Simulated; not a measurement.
# CrCaF6, PBE +U with spin-orbit coupling: a self-consistent calculation at fixed positions

Program: an electronic-structure code (development build), plane waves with its own PAW datasets. The cell is strained, with displaced atoms. It was generated, and needn't be a real material.

## Input

Lengths are in Å, energies in eV and positions fractional. Keys for the starting density, mixing and convergence are left out.

```yaml
crystal:
  lattice:
    - [2.725308, 4.907752, 0.010018]
    - [-2.643758, 4.860669, -4.2e-05]
    - [-0.01829, -3.251048, 4.729964]
  atoms:
    - { symbol: Cr, position: [0.993074, 0.990546, 0.004524], spin: 3, spin_axis: [-0.10225, -0.03647, 0.99409] }
    - { symbol: Ca, position: [0.505876, 0.495931, 0.51395] }
    - { symbol: F, position: [0.242621, 0.59887, 0.740619] }
    - { symbol: F, position: [0.922141, 0.212523, 0.767414] }
    - { symbol: F, position: [0.614646, 0.896314, 0.736031] }
    - { symbol: F, position: [0.802072, 0.362756, 0.220842] }
    - { symbol: F, position: [0.07653, 0.774644, 0.223927] }
    - { symbol: F, position: [0.356561, 0.079672, 0.224296] }
kpoints:
  mp_grid: { grid: [4, 4, 4], shift: [0.0, 0.5, 0.5] }
magnetization:
  noncollinear: true
  spin_orbit: true
scf:
  occupations: { method: fermi_dirac }
hamiltonian:
  pseudopotentials: { kind: paw_fr }
  xc: pbe
  hubbard:
    sites: [{ species: Cr, l: d, u_eff: 3.4 }]
    projectors: all-electron-ortho-atomic
basis:
  ecutwfc: 420
```

## Result

- Free energy: -10048.7531 eV per cell, -1256.0941 eV per atom (its zero depends on the PAW datasets)
- Energy extrapolated to zero smearing: -10048.7469 eV per cell
- Valence electrons: 66
- k-points at the start of the run: 64
- Spin: spinor wavefunctions
- Total spin moment of the cell: about (-2.0, -0.2, 0.2) μB

Electrons near each atom are the smooth valence density's integral over a sphere (radii in Å: Cr 1.40, Ca 1.40, F 0.96). The spheres may overlap, only waves up to 11 Å⁻¹ are summed, and the values aren't ionic charges. The spin moments are the program's own, under a smooth weight round each atom that overlaps its neighbours', so an atom can show some of a neighbour's spin and they needn't add up to the total.

| Atom | Electrons | Spin moment (x, y, z), μB |
|---|---|---|
| Cr 1 | 13.63 | -2.00, -0.23, 0.19 |
| Ca 2 | 8.56 | 0.00, 0.00, 0.00 |
| F 3 | 6.67 | -0.01, 0.00, 0.00 |
| F 4 | 6.66 | -0.02, 0.00, 0.00 |
| F 5 | 6.66 | -0.04, 0.00, 0.00 |
| F 6 | 6.67 | -0.11, -0.01, 0.01 |
| F 7 | 6.67 | -0.09, -0.01, 0.01 |
| F 8 | 6.65 | -0.06, -0.01, 0.01 |

Eigenvalues of the Hubbard occupation matrices (spin and orbital together):

- Cr 1 3d: 0.11 0.11 0.15 0.25 0.27 0.35 0.36 0.37 0.97 0.97

Long-wave Fourier components of the smooth valence density, as its integral over the cell times exp(-iG·r), in electrons:

| h k l | d, Å | Re | Im |
|---|---|---|---|
| 0 0 1 | 4.733 | 6.81 | 0.66 |
| 1 1 -1 | 4.615 | 8.61 | -0.81 |
| 1 0 0 | 4.501 | 8.54 | -0.39 |
| 0 1 0 | 4.434 | 7.52 | 0.24 |
| 1 1 0 | 4.027 | 19.5 | -0.78 |
| 1 0 -1 | 3.934 | 21.3 | 3.71 |
| 0 1 -1 | 3.906 | 20.1 | 1.19 |
| 1 1 -2 | 2.869 | 11.5 | 2.67 |
| 1 0 1 | 2.847 | 13.2 | -2.58 |
| 0 1 1 | 2.823 | 11.9 | -2.32 |
| 2 1 -1 | 2.805 | -0.88 | 1.29 |
| 1 2 -1 | 2.763 | -2.44 | 1.31 |
| 1 -1 0 | 2.684 | 0.83 | 1.83 |
| 1 1 1 | 2.457 | 1.12 | 0.08 |

This state isn't known to be the ground state.
